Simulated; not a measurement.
# Rh2CaCu2, PBE: a self-consistent calculation at fixed positions

Program: an electronic-structure code (development build), plane waves with its own PAW datasets. The cell is a known structure type with other elements put in, then strained and with its atoms displaced. It was generated, and needn't be a real material.

## Input

Lengths are in Å, energies in eV and positions fractional. Keys for the starting density, mixing and convergence are left out.

```yaml
crystal:
  lattice:
    - [-0.080418, 4.010778, 0.032961]
    - [3.860139, -0.080418, 0.07581]
    - [1.796037, 1.924387, -4.859116]
  atoms:
    - { symbol: Rh, position: [0.38951, 0.341885, 0.216487] }
    - { symbol: Rh, position: [0.577698, 0.630056, 0.787167] }
    - { symbol: Ca, position: [0.085553, 0.027173, 0.020159] }
    - { symbol: Cu, position: [0.714657, 0.24642, 0.477439] }
    - { symbol: Cu, position: [0.232654, 0.770453, 0.490891] }
kpoints:
  mp_grid: { grid: [5, 5, 4], shift: [0.0, 0.5, 0.0] }
magnetization:
  spin_polarized: false
scf:
  occupations: { method: fermi_dirac }
  lower_state_search: "off"
hamiltonian:
  pseudopotentials: { kind: paw }
  xc: pbe
basis:
  ecutwfc: 420
```

## Result

- Free energy: -27870.2988 eV per cell, -5574.0598 eV per atom (its zero depends on the PAW datasets)
- Energy extrapolated to zero smearing: -27870.2192 eV per cell
- Valence electrons: 82
- k-points at the start of the run: 51
- Spin: not polarised

Electrons near each atom are the smooth valence density's integral over a sphere (radii in Å: Rh 1.40, Ca 1.40, Cu 1.40). The spheres may overlap, only waves up to 11 Å⁻¹ are summed, and the values aren't ionic charges.

| Atom | Electrons |
|---|---|
| Rh 1 | 17.06 |
| Rh 2 | 16.76 |
| Ca 3 | 8.88 |
| Cu 4 | 18.98 |
| Cu 5 | 19.00 |

Long-wave Fourier components of the smooth valence density, as its integral over the cell times exp(-iG·r), in electrons:

| h k l | d, Å | Re | Im |
|---|---|---|---|
| 0 0 1 | 4.910 | -19.9 | -4.42 |
| 1 0 0 | 3.734 | -16.7 | -5.88 |
| 1 0 1 | 3.688 | -9.74 | -4.95 |
| 0 1 0 | 3.638 | -6.27 | -2.60 |
| 0 1 1 | 3.542 | -19.3 | -3.76 |
| 1 -1 0 | 2.838 | -3.27 | -7.80 |
| 1 1 1 | 2.723 | -4.25 | -6.08 |
| 1 0 -1 | 2.558 | 11.4 | -1.16 |
| 0 1 -1 | 2.545 | 15.5 | 1.10 |
| 1 0 2 | 2.514 | 9.06 | -3.98 |
| 1 -1 1 | 2.474 | 27.5 | 5.99 |
| 0 0 2 | 2.455 | 14.0 | 4.39 |
| 0 1 2 | 2.448 | 12.1 | -1.05 |
| 1 -1 -1 | 2.440 | 39.3 | 2.23 |

This state isn't known to be the ground state.
